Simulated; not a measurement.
# Lu4In4Rh4, PBE: a self-consistent calculation at fixed positions

Program: an electronic-structure code (development build), plane waves with its own PAW datasets. The cell is disordered. It was generated, and needn't be a real material.

## Input

Lengths are in Å, energies in eV and positions fractional. Keys for the starting density, mixing and convergence are left out.

```yaml
crystal:
  lattice:
    - [6.625521, -0.758299, -0.776412]
    - [0.438413, 8.029858, 0.379779]
    - [0.829894, 0.867946, 4.776828]
  atoms:
    - { symbol: Lu, position: [0.312632, 0.469129, 0.570715] }
    - { symbol: Lu, position: [0.053071, 0.153313, 0.94251] }
    - { symbol: Lu, position: [0.506781, 0.293595, 0.127766] }
    - { symbol: Lu, position: [0.944802, 0.464119, 0.192214] }
    - { symbol: In, position: [0.852715, 0.85296, 0.308524] }
    - { symbol: In, position: [0.738531, 0.527921, 0.677292] }
    - { symbol: In, position: [0.724939, 0.855053, 0.813707] }
    - { symbol: In, position: [0.368977, 0.970898, 0.766657] }
    - { symbol: Rh, position: [0.408125, 0.646969, 0.998517] }
    - { symbol: Rh, position: [0.076878, 0.745195, 0.729512] }
    - { symbol: Rh, position: [0.338492, 0.861776, 0.30996] }
    - { symbol: Rh, position: [0.684797, 0.188551, 0.658477] }
kpoints:
  mp_grid: { grid: [3, 3, 4], shift: [0.5, 0.5, 0.5] }
magnetization:
  spin_polarized: false
scf:
  occupations: { method: fermi_dirac }
  lower_state_search: "off"
hamiltonian:
  pseudopotentials: { kind: paw }
  xc: pbe
basis:
  ecutwfc: 420
```

## Result

- Free energy: -106931.7648 eV per cell, -8910.9804 eV per atom (its zero depends on the PAW datasets)
- Energy extrapolated to zero smearing: -106931.6173 eV per cell
- Valence electrons: 220
- k-points at the start of the run: 18
- Spin: not polarised

Electrons near each atom are the smooth valence density's integral over a sphere (radii in Å: Lu 1.40, In 1.40, Rh 1.40). The spheres may overlap, only waves up to 11 Å⁻¹ are summed, and the values aren't ionic charges.

| Atom | Electrons |
|---|---|
| Lu 1 | 22.97 |
| Lu 2 | 22.90 |
| Lu 3 | 22.94 |
| Lu 4 | 22.94 |
| In 5 | 11.70 |
| In 6 | 11.76 |
| In 7 | 11.90 |
| In 8 | 11.90 |
| Rh 9 | 16.34 |
| Rh 10 | 16.37 |
| Rh 11 | 16.21 |
| Rh 12 | 16.29 |

Long-wave Fourier components of the smooth valence density, as its integral over the cell times exp(-iG·r), in electrons:

| h k l | d, Å | Re | Im |
|---|---|---|---|
| 0 1 0 | 7.812 | -18.1 | -2.46 |
| 1 0 0 | 6.691 | -5.63 | -10.9 |
| 1 -1 0 | 5.279 | -10.1 | -2.50 |
| 1 1 0 | 4.905 | 14.2 | 9.55 |
| 0 0 1 | 4.787 | 19.1 | 13.8 |
| 0 1 1 | 4.586 | 2.12 | -0.97 |
| 1 0 1 | 3.990 | 6.80 | 0.76 |
| 0 2 0 | 3.906 | -2.89 | 16.2 |
| 1 0 -1 | 3.803 | 7.30 | 0.67 |
| 1 1 1 | 3.791 | -6.04 | -16.7 |
| 1 -1 -1 | 3.775 | 21.9 | -8.78 |
| 0 1 -1 | 3.713 | 15.6 | -28.5 |
| 1 -2 0 | 3.488 | 9.15 | 3.82 |
| 0 2 1 | 3.446 | 10.5 | -23.3 |

This state isn't known to be the ground state.
